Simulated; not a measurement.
# PdSi2Ag2, PBE: a self-consistent calculation at fixed positions

Program: an electronic-structure code (development build), plane waves with its own PAW datasets. The cell is a known structure type with other elements put in, then strained and with its atoms displaced. It was generated, and needn't be a real material.

## Input

Lengths are in Å, energies in eV and positions fractional. Keys for the starting density, mixing and convergence are left out.

```yaml
crystal:
  lattice:
    - [0.019302, 3.149559, -0.000256]
    - [4.891688, 0.02923, 0.029236]
    - [2.423733, 1.589815, -5.172394]
  atoms:
    - { symbol: Pd, position: [0.016077, 0.004003, 0.996773] }
    - { symbol: Si, position: [0.355764, 0.855259, 0.277885] }
    - { symbol: Si, position: [0.635057, 0.135246, 0.728242] }
    - { symbol: Ag, position: [0.351241, 0.35742, 0.292227] }
    - { symbol: Ag, position: [0.65287, 0.642306, 0.715707] }
kpoints:
  mp_grid: { grid: [6, 4, 4], shift: [0.0, 0.5, 0.0] }
magnetization:
  spin_polarized: false
scf:
  occupations: { method: fermi_dirac, width: 0.0129 }
  lower_state_search: "off"
hamiltonian:
  pseudopotentials: { kind: paw }
  xc: pbe
basis:
  ecutwfc: 420
```

## Result

- Free energy: -23421.5583 eV per cell, -4684.3117 eV per atom (its zero depends on the PAW datasets)
- Energy extrapolated to zero smearing: -23421.5577 eV per cell
- Valence electrons: 64
- k-points at the start of the run: 48
- Spin: not polarised

Electrons near each atom are the smooth valence density's integral over a sphere (radii in Å: Pd 1.40, Si 1.40, Ag 1.40). The spheres may overlap, only waves up to 11 Å⁻¹ are summed, and the values aren't ionic charges.

| Atom | Electrons |
|---|---|
| Pd 1 | 18.24 |
| Si 2 | 4.12 |
| Si 3 | 4.30 |
| Ag 4 | 18.18 |
| Ag 5 | 18.17 |

Long-wave Fourier components of the smooth valence density, as its integral over the cell times exp(-iG·r), in electrons:

| h k l | d, Å | Re | Im |
|---|---|---|---|
| 0 0 1 | 5.187 | 6.77 | 0.52 |
| 0 1 0 | 4.445 | -2.04 | -0.30 |
| 0 1 1 | 4.404 | -1.41 | 0.42 |
| 1 0 1 | 3.014 | -6.16 | -0.35 |
| 1 0 0 | 3.013 | -4.47 | -1.05 |
| 0 1 -1 | 2.840 | 31.5 | -0.04 |
| 0 1 2 | 2.808 | 31.5 | -0.89 |
| 1 1 1 | 2.663 | 31.9 | -2.04 |
| 1 -1 0 | 2.634 | 31.6 | -1.11 |
| 0 0 2 | 2.593 | -10.8 | 1.46 |
| 0 2 1 | 2.446 | 31.6 | -0.75 |
| 1 1 0 | 2.375 | 3.79 | -1.11 |
| 1 1 2 | 2.363 | 4.99 | -0.53 |
| 1 -1 1 | 2.354 | 5.44 | -0.39 |

This state isn't known to be the ground state.
